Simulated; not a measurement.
# Ru4La2, PBE: a self-consistent calculation at fixed positions

Program: an electronic-structure code (development build), plane waves with its own PAW datasets. The cell matches entry 1539327 of the Crystallography Open Database, at 1.029 times its volume per atom.

## Input

Lengths are in Å, energies in eV and positions fractional. Keys for the starting density, mixing and convergence are left out.

```yaml
crystal:
  lattice:
    - [0.0, 3.91820035, 3.91820035]
    - [3.91820035, 0.0, 3.91820035]
    - [3.91820035, 3.91820035, 0.0]
  atoms:
    - { symbol: Ru, position: [0.625, 0.625, 0.625] }
    - { symbol: Ru, position: [0.125, 0.625, 0.625] }
    - { symbol: Ru, position: [0.625, 0.625, 0.125] }
    - { symbol: Ru, position: [0.625, 0.125, 0.625] }
    - { symbol: La, position: [0.0, 0.0, 0.0] }
    - { symbol: La, position: [0.25, 0.25, 0.25] }
kpoints:
  mp_grid: { grid: [4, 4, 4], shift: [0.0, 0.0, 0.0] }
magnetization:
  spin_polarized: false
scf:
  occupations: { method: fermi_dirac }
hamiltonian:
  pseudopotentials: { kind: paw }
  xc: pbe
basis:
  ecutwfc: 420
```

## Result

- Free energy: -36015.4188 eV per cell, -6002.5698 eV per atom (its zero depends on the PAW datasets)
- Energy extrapolated to zero smearing: -36015.2530 eV per cell
- Valence electrons: 86
- k-points at the start of the run: 8
- Spin: not polarised

Electrons near each atom are the smooth valence density's integral over a sphere (radii in Å: Ru 1.40, La 1.40). The spheres may overlap, only waves up to 11 Å⁻¹ are summed, and the values aren't ionic charges.

| Atom | Electrons |
|---|---|
| Ru 1 | 15.07 |
| Ru 2 | 15.07 |
| Ru 3 | 15.07 |
| Ru 4 | 15.07 |
| La 5 | 8.33 |
| La 6 | 8.33 |

Long-wave Fourier components of the smooth valence density, as its integral over the cell times exp(-iG·r), in electrons:

| h k l | d, Å | Re | Im |
|---|---|---|---|
| 0 0 1 | 4.524 | -11.1 | 11.1 |
| 0 1 0 | 4.524 | -11.1 | 11.1 |
| 1 0 0 | 4.524 | -11.1 | 11.1 |
| 1 1 1 | 4.524 | -11.1 | -11.1 |
| 0 1 -1 | 2.771 | 6.75 | 0.00 |
| 1 0 -1 | 2.771 | 6.75 | 0.00 |
| 1 1 2 | 2.771 | 6.75 | 0.00 |
| 1 2 1 | 2.771 | 6.75 | 0.00 |
| 1 -1 0 | 2.771 | 6.75 | 0.00 |
| 2 1 1 | 2.771 | 6.75 | 0.00 |
| 0 1 2 | 2.363 | 12.9 | 12.9 |
| 0 2 1 | 2.363 | 12.9 | 12.9 |
| 1 0 2 | 2.363 | 12.9 | 12.9 |
| 1 1 -1 | 2.363 | 12.9 | -12.9 |

This state isn't known to be the ground state.
